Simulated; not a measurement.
# Tl2HgGeSe4, PBEsol: a self-consistent calculation at fixed positions

Program: an electronic-structure code (development build), plane waves with its own PAW datasets. The cell is a slab in vacuum. It was generated, and needn't be a real material.

## Input

Lengths are in Å, energies in eV and positions fractional. Keys for the starting density, mixing and convergence are left out.

```yaml
crystal:
  lattice:
    - [6.49675, 0.0, 0.0]
    - [0.076483, -11.11697, 0.0]
    - [0.0, 0.0, 19.33738252]
  atoms:
    - { symbol: Tl, position: [0.345517, 0.688384, 0.51097406] }
    - { symbol: Tl, position: [0.346533, 0.199315, 0.51393785] }
    - { symbol: Hg, position: [0.974837, 0.44687, 0.44139364] }
    - { symbol: Ge, position: [0.965578, 0.938335, 0.44125724] }
    - { symbol: Se, position: [0.11871, 0.947763, 0.55874277] }
    - { symbol: Se, position: [0.845944, 0.629695, 0.52322727] }
    - { symbol: Se, position: [0.60055, 0.95356, 0.45788446] }
    - { symbol: Se, position: [0.839307, 0.265673, 0.52005542] }
kpoints:
  mp_grid: { grid: [3, 2, 1], shift: [0.0, 0.5, 0.0] }
magnetization:
  spin_polarized: false
scf:
  occupations: { method: fermi_dirac }
hamiltonian:
  pseudopotentials: { kind: paw }
  xc: pbesol
basis:
  ecutwfc: 420
efield:
  axis: 3
  dipole_correction: true
  amplitude: -0.073
```

## Result

- Free energy: -62205.6897 eV per cell, -7775.7112 eV per atom (its zero depends on the PAW datasets)
- Energy extrapolated to zero smearing: -62205.5218 eV per cell
- Valence electrons: 124
- k-points at the start of the run: 3
- Spin: not polarised

Electrons near each atom are the smooth valence density's integral over a sphere (radii in Å: Tl 1.40, Hg 1.40, Ge 1.40, Se 1.40). The spheres may overlap, only waves up to 11 Å⁻¹ are summed, and the values aren't ionic charges.

| Atom | Electrons |
|---|---|
| Tl 1 | 11.10 |
| Tl 2 | 11.10 |
| Hg 3 | 18.46 |
| Ge 4 | 12.62 |
| Se 5 | 14.79 |
| Se 6 | 14.70 |
| Se 7 | 14.82 |
| Se 8 | 14.70 |

Long-wave Fourier components of the smooth valence density, as its integral over the cell times exp(-iG·r), in electrons:

| h k l | d, Å | Re | Im |
|---|---|---|---|
| 0 0 1 | 19.337 | -118 | -4.14 |
| 0 1 0 | 11.117 | 11.0 | 3.86 |
| 0 0 2 | 9.669 | 102 | 7.02 |
| 0 1 1 | 9.638 | -10.4 | -1.82 |
| 0 1 -1 | 9.638 | -9.42 | -5.04 |
| 0 1 2 | 7.295 | 7.56 | -0.25 |
| 0 1 -2 | 7.295 | 6.03 | 4.69 |
| 1 0 0 | 6.497 | 32.5 | 10.8 |
| 0 0 3 | 6.446 | -78.7 | -7.78 |
| 1 0 1 | 6.158 | -23.9 | -13.0 |
| 1 0 -1 | 6.158 | -35.7 | -8.11 |
| 1 1 0 | 5.626 | -8.18 | -12.4 |
| 1 -1 0 | 5.592 | -15.9 | -7.43 |
| 0 1 3 | 5.576 | -3.01 | 1.55 |

This state isn't known to be the ground state.
